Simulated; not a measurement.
# Sn4Zr2Co2O6BaPr, PBE: a self-consistent calculation at fixed positions

Program: an electronic-structure code (development build), plane waves with its own PAW datasets. The cell is a stack of two films. It was generated, and needn't be a real material.

## Input

Lengths are in Å, energies in eV and positions fractional. Keys for the starting density, mixing and convergence are left out.

```yaml
crystal:
  lattice:
    - [4.042391, 0.012655, 0.010553]
    - [0.025369, 8.004095, 0.013275]
    - [0.023672, 0.014855, 8.94073]
  atoms:
    - { symbol: Sn, position: [0.047706, 0.383133, 0.104545] }
    - { symbol: Sn, position: [0.566727, 0.434904, 0.364806] }
    - { symbol: Zr, position: [0.034949, 0.711407, 0.282679] }
    - { symbol: Zr, position: [0.592885, 0.097527, 0.191201] }
    - { symbol: Sn, position: [0.037746, 0.095453, 0.472585] }
    - { symbol: Sn, position: [0.555897, 0.726663, 0.055702] }
    - { symbol: Co, position: [0.833618, 0.271193, 0.634308] }
    - { symbol: Co, position: [0.906239, 0.755876, 0.64133] }
    - { symbol: O, position: [0.384605, 0.235204, 0.647928] }
    - { symbol: O, position: [0.929537, 0.220236, 0.842582] }
    - { symbol: O, position: [0.34464, 0.790797, 0.646148] }
    - { symbol: O, position: [0.910435, 0.786433, 0.838847] }
    - { symbol: Ba, position: [0.425843, 0.018576, 0.806861] }
    - { symbol: Pr, position: [0.321179, 0.51294, 0.818402] }
    - { symbol: O, position: [0.861709, 0.005707, 0.632649] }
    - { symbol: O, position: [0.877467, 0.522976, 0.623817] }
kpoints:
  mp_grid: { grid: [5, 3, 2], shift: [0.5, 0.5, 0.5] }
magnetization:
  spin_polarized: false
scf:
  occupations: { method: fermi_dirac }
  lower_state_search: "off"
hamiltonian:
  pseudopotentials: { kind: paw }
  xc: pbe
basis:
  ecutwfc: 420
```

## Result

- Free energy: -58999.2895 eV per cell, -3687.4556 eV per atom (its zero depends on the PAW datasets)
- Energy extrapolated to zero smearing: -58998.8956 eV per cell
- Valence electrons: 173
- k-points at the start of the run: 15
- Spin: not polarised

Electrons near each atom are the smooth valence density's integral over a sphere (radii in Å: Sn 1.40, Zr 1.40, Co 1.39, O 0.95, Ba 1.40, Pr 1.40). The spheres may overlap, only waves up to 11 Å⁻¹ are summed, and the values aren't ionic charges.

| Atom | Electrons |
|---|---|
| Sn 1 | 12.30 |
| Sn 2 | 12.20 |
| Zr 3 | 9.92 |
| Zr 4 | 9.82 |
| Sn 5 | 13.06 |
| Sn 6 | 12.38 |
| Co 7 | 17.48 |
| Co 8 | 17.68 |
| O 9 | 5.68 |
| O 10 | 5.54 |
| O 11 | 5.62 |
| O 12 | 5.60 |
| Ba 13 | 7.69 |
| Pr 14 | 10.39 |
| O 15 | 5.90 |
| O 16 | 5.60 |

Long-wave Fourier components of the smooth valence density, as its integral over the cell times exp(-iG·r), in electrons:

| h k l | d, Å | Re | Im |
|---|---|---|---|
| 0 0 1 | 8.941 | -19.2 | 25.9 |
| 0 1 0 | 8.004 | -6.31 | -3.51 |
| 0 1 1 | 5.973 | -10.4 | 18.4 |
| 0 1 -1 | 5.954 | -5.85 | 2.66 |
| 0 0 2 | 4.470 | -17.1 | -34.7 |
| 1 0 0 | 4.042 | 21.8 | 20.1 |
| 0 2 0 | 4.002 | -26.1 | -3.39 |
| 0 1 2 | 3.908 | 2.36 | -7.41 |
| 0 1 -2 | 3.897 | 1.66 | 0.16 |
| 1 0 1 | 3.691 | -24.6 | 3.25 |
| 1 0 -1 | 3.676 | -12.5 | -27.2 |
| 0 2 1 | 3.657 | -0.14 | -12.7 |
| 0 2 -1 | 3.648 | 5.23 | 20.5 |
| 1 1 0 | 3.617 | 5.56 | 2.09 |

This state isn't known to be the ground state.
